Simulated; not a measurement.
# Sb2Au2Pr2, PBE: a self-consistent calculation at fixed positions

Program: an electronic-structure code (development build), plane waves with its own PAW datasets. The cell is a known structure type with other elements put in, then strained and with its atoms displaced. It was generated, and needn't be a real material.

## Input

Lengths are in Å, energies in eV and positions fractional. Keys for the starting density, mixing and convergence are left out.

```yaml
crystal:
  lattice:
    - [2.284349, 3.967412, -0.002991]
    - [-2.330608, 3.99412, 0.019357]
    - [-0.040617, 0.017174, 8.730892]
  atoms:
    - { symbol: Sb, position: [0.331, 0.3379, 0.251802] }
    - { symbol: Sb, position: [0.66166, 0.661629, 0.749282] }
    - { symbol: Au, position: [0.329789, 0.336061, 0.746152] }
    - { symbol: Au, position: [0.671328, 0.66793, 0.247366] }
    - { symbol: Pr, position: [0.997788, 0.00403, 0.003496] }
    - { symbol: Pr, position: [0.99439, 0.009036, 0.49566] }
kpoints:
  mp_grid: { grid: [5, 5, 2], shift: [0.5, 0.5, 0.5] }
magnetization:
  spin_polarized: false
scf:
  occupations: { method: fermi_dirac }
  lower_state_search: "off"
hamiltonian:
  pseudopotentials: { kind: paw }
  xc: pbe
basis:
  ecutwfc: 420
```

## Result

- Free energy: -53140.2323 eV per cell, -8856.7054 eV per atom (its zero depends on the PAW datasets)
- Energy extrapolated to zero smearing: -53139.6770 eV per cell
- Valence electrons: 94
- k-points at the start of the run: 25
- Spin: not polarised

Electrons near each atom are the smooth valence density's integral over a sphere (radii in Å: Sb 1.40, Au 1.40, Pr 1.40). The spheres may overlap, only waves up to 11 Å⁻¹ are summed, and the values aren't ionic charges.

| Atom | Electrons |
|---|---|
| Sb 1 | 13.28 |
| Sb 2 | 13.27 |
| Au 3 | 17.97 |
| Au 4 | 17.98 |
| Pr 5 | 10.33 |
| Pr 6 | 10.34 |

Long-wave Fourier components of the smooth valence density, as the integral over the cell of the density times exp(-iG·r), in electrons:

| h k l | d, Å | Re | Im |
|---|---|---|---|
| 0 0 1 | 8.730 | -0.36 | -0.57 |
| 0 0 2 | 4.365 | -35.8 | -0.98 |
| 0 1 0 | 4.013 | -10.5 | -0.48 |
| 1 1 0 | 3.981 | -9.56 | -0.27 |
| 1 0 0 | 3.973 | -9.30 | 0.17 |
| 0 1 1 | 3.660 | 6.12 | 0.09 |
| 0 1 -1 | 3.632 | -5.80 | 1.44 |
| 1 1 1 | 3.627 | -4.91 | 0.00 |
| 1 0 -1 | 3.624 | -6.01 | 1.24 |
| 1 1 -1 | 3.616 | 5.15 | -0.93 |
| 1 0 1 | 3.607 | 6.27 | -0.44 |
| 0 1 2 | 2.969 | 32.0 | -0.12 |
| 1 0 -2 | 2.947 | 30.6 | -0.02 |
| 1 1 2 | 2.947 | 30.8 | 0.31 |

This state isn't known to be the ground state. Spin polarisation was switched off, and a magnetic state may lie much lower.
